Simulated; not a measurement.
# Ge6P6, PBE: a self-consistent calculation at fixed positions

Program: an electronic-structure code (development build), plane waves with its own PAW datasets. The cell is strained, with displaced atoms. It was generated, and needn't be a real material.

## Input

Lengths are in Å, energies in eV and positions fractional. Keys for the starting density, mixing and convergence are left out.

```yaml
crystal:
  lattice:
    - [0.049957, 3.678628, 0.152281]
    - [7.32812, -1.734863, 0.231628]
    - [1.369021, -0.35328, -8.459738]
  atoms:
    - { symbol: Ge, position: [0.065226, 0.138613, 0.903301] }
    - { symbol: Ge, position: [0.923939, 0.859291, 0.094283] }
    - { symbol: Ge, position: [0.629952, 0.252722, 0.572112] }
    - { symbol: Ge, position: [0.375258, 0.74298, 0.423221] }
    - { symbol: Ge, position: [0.757258, 0.500811, 0.715072] }
    - { symbol: Ge, position: [0.243461, 0.500316, 0.290659] }
    - { symbol: P, position: [0.664743, 0.303741, 0.315494] }
    - { symbol: P, position: [0.356121, 0.693397, 0.684976] }
    - { symbol: P, position: [0.655096, 0.320235, 0.949964] }
    - { symbol: P, position: [0.34508, 0.679671, 0.04586] }
    - { symbol: P, position: [0.036098, 0.071027, 0.665389] }
    - { symbol: P, position: [0.965487, 0.930091, 0.335309] }
kpoints:
  mp_grid: { grid: [5, 3, 2], shift: [0.5, 0.0, 0.5] }
magnetization:
  spin_polarized: false
scf:
  occupations: { method: fermi_dirac }
  lower_state_search: "off"
hamiltonian:
  pseudopotentials: { kind: paw }
  xc: pbe
basis:
  ecutwfc: 420
```

## Result

- Free energy: -30302.0508 eV per cell, -2525.1709 eV per atom (its zero depends on the PAW datasets)
- Energy extrapolated to zero smearing: -30302.0453 eV per cell
- Valence electrons: 114
- k-points at the start of the run: 15
- Spin: not polarised

Electrons near each atom are the smooth valence density's integral over a sphere (radii in Å: Ge 1.40, P 1.39). The spheres may overlap, only waves up to 11 Å⁻¹ are summed, and the values aren't ionic charges.

| Atom | Electrons |
|---|---|
| Ge 1 | 13.39 |
| Ge 2 | 13.36 |
| Ge 3 | 13.44 |
| Ge 4 | 13.45 |
| Ge 5 | 13.38 |
| Ge 6 | 13.38 |
| P 7 | 4.69 |
| P 8 | 4.69 |
| P 9 | 4.61 |
| P 10 | 4.58 |
| P 11 | 4.76 |
| P 12 | 4.71 |

Long-wave Fourier components of the smooth valence density, as its integral over the cell times exp(-iG·r), in electrons:

| h k l | d, Å | Re | Im |
|---|---|---|---|
| 0 0 1 | 8.488 | -7.54 | 0.07 |
| 0 1 0 | 7.303 | -8.97 | 0.13 |
| 0 1 1 | 5.898 | 34.2 | 0.50 |
| 0 1 -1 | 5.233 | -5.91 | 0.23 |
| 0 0 2 | 4.244 | -0.57 | 1.37 |
| 0 1 2 | 3.878 | 23.5 | -1.00 |
| 0 2 0 | 3.652 | -7.77 | -0.85 |
| 1 0 0 | 3.591 | 4.53 | 1.06 |
| 1 -1 0 | 3.525 | 3.02 | 1.16 |
| 0 2 1 | 3.511 | 23.4 | 1.05 |
| 0 1 -2 | 3.491 | 18.3 | 0.50 |
| 1 -1 -1 | 3.389 | 6.29 | -0.53 |
| 1 0 -1 | 3.371 | 42.8 | 0.15 |
| 1 0 1 | 3.246 | 5.68 | 0.92 |

This state isn't known to be the ground state.
